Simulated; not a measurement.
# Ga16N15, PBE: a self-consistent calculation at fixed positions

Program: an electronic-structure code (development build), plane waves with its own PAW datasets. The cell is a crystal's, with a point defect. It was generated, and needn't be a real material.

## Input

Lengths are in Å, energies in eV and positions fractional. Keys for the starting density, mixing and convergence are left out.

```yaml
crystal:
  lattice:
    - [6.33009921, 0.0, 0.0]
    - [-3.1650496, 5.48202672, 0.0]
    - [0.0, 0.0, 10.22311022]
  atoms:
    - { symbol: Ga, position: [0.166666667, 0.833333333, 0.0] }
    - { symbol: Ga, position: [0.166666667, 0.833333333, 0.5] }
    - { symbol: Ga, position: [0.172650719, 0.33632536, 0.001086106], spin: 0.25 }
    - { symbol: Ga, position: [0.166666667, 0.333333333, 0.5] }
    - { symbol: Ga, position: [0.66367464, 0.827349281, 0.001086106], spin: 0.25 }
    - { symbol: Ga, position: [0.666666667, 0.833333333, 0.5] }
    - { symbol: Ga, position: [0.66367464, 0.33632536, 0.001086106], spin: 0.25 }
    - { symbol: Ga, position: [0.666666667, 0.333333333, 0.5] }
    - { symbol: Ga, position: [0.333333333, 0.666666667, 0.25] }
    - { symbol: Ga, position: [0.333333333, 0.666666667, 0.75] }
    - { symbol: Ga, position: [0.333333333, 0.166666667, 0.25] }
    - { symbol: Ga, position: [0.333333333, 0.166666667, 0.75] }
    - { symbol: Ga, position: [0.833333333, 0.666666667, 0.25] }
    - { symbol: Ga, position: [0.833333333, 0.666666667, 0.75] }
    - { symbol: Ga, position: [0.833333333, 0.166666667, 0.25] }
    - { symbol: Ga, position: [0.833333333, 0.166666667, 0.746612296], spin: 0.25 }
    - { symbol: "N", position: [0.166666667, 0.833333333, 0.1895] }
    - { symbol: "N", position: [0.166666667, 0.833333333, 0.6895] }
    - { symbol: "N", position: [0.166666667, 0.333333333, 0.1895] }
    - { symbol: "N", position: [0.166666667, 0.333333333, 0.6895] }
    - { symbol: "N", position: [0.666666667, 0.833333333, 0.1895] }
    - { symbol: "N", position: [0.666666667, 0.833333333, 0.6895] }
    - { symbol: "N", position: [0.666666667, 0.333333333, 0.1895] }
    - { symbol: "N", position: [0.666666667, 0.333333333, 0.6895] }
    - { symbol: "N", position: [0.333333333, 0.666666667, 0.4395] }
    - { symbol: "N", position: [0.333333333, 0.666666667, 0.9395] }
    - { symbol: "N", position: [0.333333333, 0.166666667, 0.4395] }
    - { symbol: "N", position: [0.333333333, 0.166666667, 0.9395] }
    - { symbol: "N", position: [0.833333333, 0.666666667, 0.4395] }
    - { symbol: "N", position: [0.833333333, 0.666666667, 0.9395] }
    - { symbol: "N", position: [0.833333333, 0.166666667, 0.4395] }
kpoints:
  mp_grid: { grid: [4, 4, 2], shift: [0.0, 0.0, 0.5] }
magnetization:
  spin_polarized: true
scf:
  occupations: { method: fermi_dirac }
hamiltonian:
  pseudopotentials: { kind: paw }
  xc: pbe
basis:
  ecutwfc: 420
```

## Result

- Free energy: -66298.5037 eV per cell, -2138.6614 eV per atom (its zero depends on the PAW datasets)
- Energy extrapolated to zero smearing: -66298.4619 eV per cell
- Valence electrons: 283
- k-points at the start of the run: 5
- Spin: collinear, with every site's spin moment under 0.01 μB

Electrons near each atom are the smooth valence density's integral over a sphere (radii in Å: Ga 1.40, N 1.02). The spheres may overlap, only waves up to 11 Å⁻¹ are summed, and the values aren't ionic charges.

| Atom | Electrons |
|---|---|
| Ga 1 | 13.09 |
| Ga 2 | 13.11 |
| Ga 3 | 12.82 |
| Ga 4 | 13.11 |
| Ga 5 | 12.82 |
| Ga 6 | 13.11 |
| Ga 7 | 12.82 |
| Ga 8 | 13.11 |
| Ga 9 | 13.10 |
| Ga 10 | 13.10 |
| Ga 11 | 13.10 |
| Ga 12 | 13.10 |
| Ga 13 | 13.10 |
| Ga 14 | 13.10 |
| Ga 15 | 13.10 |
| Ga 16 | 12.79 |
| N 17 | 5.05 |
| N 18 | 5.05 |
| N 19 | 5.05 |
| N 20 | 5.05 |
| N 21 | 5.05 |
| N 22 | 5.05 |
| N 23 | 5.05 |
| N 24 | 5.05 |
| N 25 | 5.05 |
| N 26 | 5.04 |
| N 27 | 5.05 |
| N 28 | 5.04 |
| N 29 | 5.05 |
| N 30 | 5.04 |
| N 31 | 5.05 |

Long-wave Fourier components of the smooth valence density, as its integral over the cell times exp(-iG·r), in electrons:

| h k l | d, Å | Re | Im |
|---|---|---|---|
| 0 0 1 | 10.223 | -4.73 | -2.05 |
| 1 0 0 | 5.482 | -2.94 | -4.27 |
| 0 1 0 | 5.482 | -2.94 | 4.27 |
| 1 -1 0 | 5.482 | 2.94 | -4.27 |
| 0 0 2 | 5.112 | -3.10 | -3.88 |
| 1 0 1 | 4.831 | -1.35 | -4.79 |
| 1 0 -1 | 4.831 | -4.23 | -3.28 |
| 0 1 1 | 4.831 | -4.23 | 3.28 |
| 0 1 -1 | 4.831 | -1.35 | 4.79 |
| 1 -1 1 | 4.831 | 4.23 | -3.28 |
| 1 -1 -1 | 4.831 | 1.35 | -4.79 |
| 0 1 2 | 3.739 | -4.81 | 1.29 |
| 0 1 -2 | 3.739 | 0.75 | 4.27 |
| 1 0 2 | 3.739 | 0.75 | -4.27 |

This state isn't known to be the ground state.
